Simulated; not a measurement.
# Ba2Cr2S4, a composed functional: a self-consistent calculation at fixed positions

Program: an electronic-structure code (development build), plane waves with its own PAW datasets. The cell is strained, with displaced atoms. It was generated, and needn't be a real material.

## Input

Lengths are in Å, energies in eV and positions fractional. Keys for the starting density, mixing and convergence are left out.

```yaml
crystal:
  lattice:
    - [4.343213, -0.014713, 0.003279]
    - [-0.016556, 4.865098, -0.002647]
    - [0.007267, -0.005213, 9.591805]
  atoms:
    - { symbol: Ba, position: [0.258857, 0.759654, 0.317512] }
    - { symbol: Ba, position: [0.735415, 0.274529, 0.688293] }
    - { symbol: Cr, position: [0.754261, 0.239232, 0.073878] }
    - { symbol: Cr, position: [0.247982, 0.695622, 0.916835] }
    - { symbol: S, position: [0.731323, 0.788282, 0.043967] }
    - { symbol: S, position: [0.235259, 0.278904, 0.932258] }
    - { symbol: S, position: [0.756544, 0.284772, 0.351724] }
    - { symbol: S, position: [0.275326, 0.764976, 0.652947] }
kpoints:
  mp_grid: { grid: [4, 4, 2], shift: [0.0, 0.0, 0.5] }
magnetization:
  spin_polarized: false
scf:
  occupations: { method: fermi_dirac, width: 0.0188 }
  lower_state_search: "off"
hamiltonian:
  pseudopotentials: { kind: paw }
  xc: { exchange: { slater: 0.56, b88: 0.44 }, correlation: lda }
basis:
  ecutwfc: 420
```

## Result

- Free energy: -22085.9891 eV per cell, -2760.7486 eV per atom (its zero depends on the PAW datasets)
- Energy extrapolated to zero smearing: -22085.9810 eV per cell
- Valence electrons: 72
- k-points at the start of the run: 16
- Spin: not polarised

Electrons near each atom are the smooth valence density's integral over a sphere (radii in Å: Ba 1.40, Cr 1.40, S 1.32). The spheres may overlap, only waves up to 11 Å⁻¹ are summed, and the values aren't ionic charges.

| Atom | Electrons |
|---|---|
| Ba 1 | 7.34 |
| Ba 2 | 7.36 |
| Cr 3 | 13.21 |
| Cr 4 | 13.49 |
| S 5 | 5.44 |
| S 6 | 5.59 |
| S 7 | 5.27 |
| S 8 | 5.29 |

Long-wave Fourier components of the smooth valence density, as its integral over the cell times exp(-iG·r), in electrons:

| h k l | d, Å | Re | Im |
|---|---|---|---|
| 0 0 1 | 9.592 | 20.4 | 1.68 |
| 0 1 0 | 4.865 | -4.06 | -0.59 |
| 0 0 2 | 4.796 | 8.10 | 2.16 |
| 1 0 0 | 4.343 | -1.00 | 0.04 |
| 0 1 -1 | 4.341 | 2.23 | 2.06 |
| 0 1 1 | 4.337 | -5.88 | -3.76 |
| 1 0 1 | 3.959 | 10.6 | -0.08 |
| 1 0 -1 | 3.954 | -8.92 | 1.16 |
| 0 1 -2 | 3.417 | 11.6 | 4.07 |
| 0 1 2 | 3.413 | -12.8 | -5.48 |
| 1 -1 0 | 3.251 | -27.2 | 4.84 |
| 1 1 0 | 3.229 | 26.7 | 2.30 |
| 1 0 2 | 3.222 | 20.7 | 2.40 |
| 1 0 -2 | 3.217 | -19.4 | 0.55 |

This state isn't known to be the ground state.
